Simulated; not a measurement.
# CoV2O6, r2SCAN: a self-consistent calculation at fixed positions

Program: an electronic-structure code (development build), plane waves with its own PAW datasets. The cell is a known structure type with other elements put in, at an estimated volume. It was generated, and needn't be a real material.

## Input

Lengths are in Å, energies in eV and positions fractional. Keys for the starting density, mixing and convergence are left out.

```yaml
crystal:
  lattice:
    - [0.0, 3.46086057, 0.0]
    - [4.54709094, -1.73043028, 0.0]
    - [2.54875008, 0.0, -6.11093946]
  atoms:
    - { symbol: Co, position: [0.0, 0.0, 0.0] }
    - { symbol: V, position: [0.8094, 0.6188, 0.6476] }
    - { symbol: V, position: [0.1906, 0.3812, 0.3524] }
    - { symbol: O, position: [0.657, 0.314, 0.8841] }
    - { symbol: O, position: [0.343, 0.686, 0.1159] }
    - { symbol: O, position: [0.9656, 0.9312, 0.7116] }
    - { symbol: O, position: [0.0344, 0.0688, 0.2884] }
    - { symbol: O, position: [0.6939, 0.3878, 0.436] }
    - { symbol: O, position: [0.3061, 0.6122, 0.564] }
kpoints:
  mp_grid: { grid: [6, 4, 3], shift: [0.0, 0.0, 0.5] }
magnetization:
  spin_polarized: false
scf:
  occupations: { method: fermi_dirac, width: 0.1448 }
  lower_state_search: "off"
hamiltonian:
  pseudopotentials: { kind: paw }
  xc: r2scan
basis:
  ecutwfc: 500
```

## Result

- Free energy: -14379.8756 eV per cell, -1597.7640 eV per atom (its zero depends on the PAW datasets)
- Energy extrapolated to zero smearing: -14379.7390 eV per cell
- Valence electrons: 79
- k-points at the start of the run: 38
- Spin: not polarised

Electrons near each atom are the smooth valence density's integral over a sphere (radii in Å: Co 1.39, V 1.40, O 0.95). The spheres may overlap, only waves up to 11 Å⁻¹ are summed, and the values aren't ionic charges.

| Atom | Electrons |
|---|---|
| Co 1 | 16.25 |
| V 2 | 14.86 |
| V 3 | 14.86 |
| O 4 | 5.76 |
| O 5 | 5.76 |
| O 6 | 5.79 |
| O 7 | 5.79 |
| O 8 | 5.86 |
| O 9 | 5.86 |

Long-wave Fourier components of the smooth valence density, as its integral over the cell times exp(-iG·r), in electrons:

| h k l | d, Å | Re | Im |
|---|---|---|---|
| 0 0 1 | 6.111 | -2.68 | 0.00 |
| 0 1 1 | 4.322 | 13.7 | 0.00 |
| 0 1 0 | 4.197 | -2.85 | 0.00 |
| 1 0 0 | 3.200 | 19.7 | 0.00 |
| 1 -1 0 | 3.200 | 19.7 | 0.00 |
| 0 1 2 | 3.103 | 28.7 | 0.00 |
| 0 0 2 | 3.055 | 7.15 | 0.00 |
| 1 0 1 | 3.023 | -9.68 | 0.00 |
| 1 -1 -1 | 3.023 | -9.68 | 0.00 |
| 0 1 -1 | 2.967 | 30.4 | 0.00 |
| 1 0 -1 | 2.678 | 20.3 | 0.00 |
| 1 -1 1 | 2.678 | 20.3 | 0.00 |
| 1 0 2 | 2.392 | 2.49 | 0.00 |
| 1 -1 -2 | 2.392 | 2.49 | 0.00 |

This state isn't known to be the ground state.
